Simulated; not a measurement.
# Bi2Ba2S7SeB2, PBE: a self-consistent calculation at fixed positions

Program: an electronic-structure code (development build), plane waves with its own PAW datasets. The cell is a crystal's, with a point defect. It was generated, and needn't be a real material.

## Input

Lengths are in Å, energies in eV and positions fractional. Keys for the starting density, mixing and convergence are left out.

```yaml
crystal:
  lattice:
    - [0.127873, 6.315725, 0.097154]
    - [7.544642, -3.004422, -0.12374]
    - [1.617895, -0.084052, -7.528881]
  atoms:
    - { symbol: Bi, position: [0.440426, 0.899451, 0.247104] }
    - { symbol: Bi, position: [0.543305, 0.096412, 0.735614] }
    - { symbol: Ba, position: [0.820807, 0.654944, 0.687827] }
    - { symbol: Ba, position: [0.182138, 0.369115, 0.305309] }
    - { symbol: S, position: [0.325899, 0.670724, 0.55942] }
    - { symbol: Se, position: [0.642417, 0.319938, 0.460541] }
    - { symbol: S, position: [0.978168, 0.926756, 0.331744] }
    - { symbol: S, position: [0.04198, 0.073528, 0.683589] }
    - { symbol: S, position: [0.613226, 0.731801, 0.065192] }
    - { symbol: S, position: [0.914141, 0.280627, 0.937596] }
    - { symbol: S, position: [0.404415, 0.287868, 0.937187] }
    - { symbol: S, position: [0.080588, 0.704622, 0.079233] }
    - { symbol: B, position: [0.884531, 0.801367, 0.148014] }
    - { symbol: B, position: [0.078964, 0.191657, 0.849304] }
kpoints:
  mp_grid: { grid: [3, 3, 3], shift: [0.0, 0.0, 0.0] }
magnetization:
  spin_polarized: true
scf:
  occupations: { method: gaussian, width: 0.0561 }
hamiltonian:
  pseudopotentials: { kind: paw }
  xc: pbe
total_charge: -1
basis:
  ecutwfc: 420
```

## Result

- Free energy: -48791.3064 eV per cell, -3485.0933 eV per atom (its zero depends on the PAW datasets)
- Energy extrapolated to zero smearing: -48791.2987 eV per cell
- Valence electrons: 115
- k-points at the start of the run: 14
- Spin: collinear
- Total spin moment of the cell: about 0.6 μB

Electrons near each atom are the smooth valence density's integral over a sphere (radii in Å: Bi 1.40, Ba 1.40, S 1.32, Se 1.40, B 1.15). The spheres may overlap, only waves up to 11 Å⁻¹ are summed, and the values aren't ionic charges. The spin moments are the program's own, from other spheres that don't overlap.

| Atom | Electrons | Spin moment, μB |
|---|---|---|
| Bi 1 | 12.71 | 0.03 |
| Bi 2 | 12.83 | 0.06 |
| Ba 3 | 7.35 | 0.01 |
| Ba 4 | 7.35 | 0.01 |
| S 5 | 5.25 | 0.01 |
| Se 6 | 15.19 | 0.01 |
| S 7 | 5.45 | 0.00 |
| S 8 | 5.60 | 0.01 |
| S 9 | 5.58 | 0.00 |
| S 10 | 5.62 | 0.01 |
| S 11 | 5.31 | 0.01 |
| S 12 | 5.51 | 0.01 |
| B 13 | 3.33 | 0.01 |
| B 14 | 3.43 | 0.01 |

Long-wave Fourier components of the smooth valence density, as its integral over the cell times exp(-iG·r), in electrons:

| h k l | d, Å | Re | Im |
|---|---|---|---|
| 0 0 1 | 7.510 | -8.67 | -2.16 |
| 0 1 0 | 7.417 | 9.43 | -7.84 |
| 0 1 1 | 5.977 | 18.4 | 10.4 |
| 1 0 0 | 5.905 | -14.3 | 5.92 |
| 1 -1 0 | 5.712 | -12.3 | -9.23 |
| 1 -1 -1 | 4.817 | -2.37 | 7.74 |
| 1 0 1 | 4.780 | -1.96 | -5.32 |
| 0 1 -1 | 4.777 | -9.52 | 6.32 |
| 1 0 -1 | 4.515 | 16.8 | -7.05 |
| 1 -1 1 | 4.317 | 12.7 | 11.3 |
| 1 1 0 | 3.982 | -1.73 | 3.28 |
| 1 -2 0 | 3.808 | -0.69 | -1.29 |
| 1 1 1 | 3.773 | -21.2 | -5.76 |
| 0 0 2 | 3.755 | -8.39 | 0.94 |

This state isn't known to be the ground state.
